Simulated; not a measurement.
# Tm2Na2S4, r2SCAN: a self-consistent calculation at fixed positions

Program: an electronic-structure code (development build), plane waves with its own PAW datasets. The cell is a known structure type with other elements put in, at an estimated volume. It was generated, and needn't be a real material.

## Input

Lengths are in Å, energies in eV and positions fractional. Keys for the starting density, mixing and convergence are left out.

```yaml
crystal:
  lattice:
    - [1.94330625, 3.36590571, 0.0]
    - [5.82991674, -3.36590571, 0.0]
    - [0.0, -2.24393415, 6.60937699]
  atoms:
    - { symbol: Tm, position: [0.25, 0.25, 0.5], spin: 2.0 }
    - { symbol: Tm, position: [0.75, 0.75, 0.5], spin: -2.0 }
    - { symbol: Na, position: [0.0, 0.0, 0.0], spin: 0.0 }
    - { symbol: Na, position: [0.5, 0.5, 0.0], spin: 0.0 }
    - { symbol: S, position: [0.36219, 0.87927, 0.72438], spin: 0.0 }
    - { symbol: S, position: [0.86219, 0.37927, 0.72438], spin: 0.0 }
    - { symbol: S, position: [0.13781, 0.62073, 0.27562], spin: 0.0 }
    - { symbol: S, position: [0.63781, 0.12073, 0.27562], spin: 0.0 }
kpoints:
  mp_grid: { grid: [5, 3, 3], shift: [0.5, 0.5, 0.5] }
magnetization:
  spin_polarized: true
scf:
  occupations: { method: fermi_dirac }
hamiltonian:
  pseudopotentials: { kind: paw }
  xc: r2scan
basis:
  ecutwfc: 500
```

## Result

- Free energy: -32462.5725 eV per cell, -4057.8216 eV per atom (its zero depends on the PAW datasets)
- Energy extrapolated to zero smearing: -32462.5643 eV per cell
- Valence electrons: 88
- k-points at the start of the run: 23
- Spin: collinear
- Total spin moment of the cell: about 0.0 μB

Electrons near each atom are the smooth valence density's integral over a sphere (radii in Å: Tm 1.40, Na 1.40, S 1.32). The spheres may overlap, only waves up to 11 Å⁻¹ are summed, and the values aren't ionic charges. The spin moments are the program's own, from other spheres that don't overlap.

| Atom | Electrons | Spin moment, μB |
|---|---|---|
| Tm 1 | 20.76 | 1.88 |
| Tm 2 | 20.76 | -1.88 |
| Na 3 | 8.22 | 0.00 |
| Na 4 | 8.22 | 0.00 |
| S 5 | 5.46 | -0.01 |
| S 6 | 5.46 | 0.01 |
| S 7 | 5.46 | -0.01 |
| S 8 | 5.46 | 0.01 |

Long-wave Fourier components of the smooth valence density, as its integral over the cell times exp(-iG·r), in electrons:

| h k l | d, Å | Re | Im |
|---|---|---|---|
| 0 0 1 | 6.609 | -28.3 | 0.00 |
| 1 1 0 | 3.318 | -18.4 | 0.00 |
| 1 -1 -1 | 3.318 | -18.4 | 0.00 |
| 0 2 0 | 3.318 | -18.4 | 0.00 |
| 0 0 2 | 3.305 | 34.8 | 0.00 |
| 1 1 -1 | 3.187 | 34.0 | 0.00 |
| 1 -1 0 | 3.187 | 34.0 | 0.00 |
| 0 2 1 | 3.187 | 34.0 | 0.00 |
| 1 1 1 | 2.785 | 51.9 | 0.00 |
| 1 -1 -2 | 2.785 | 51.9 | 0.00 |
| 0 2 -1 | 2.785 | 51.9 | 0.00 |
| 1 1 -2 | 2.566 | -13.7 | 0.00 |
| 1 -1 1 | 2.566 | -13.7 | 0.00 |
| 0 2 2 | 2.566 | -13.7 | 0.00 |

This state isn't known to be the ground state. An open f shell has many self-consistent states, and a run often ends in a higher one.
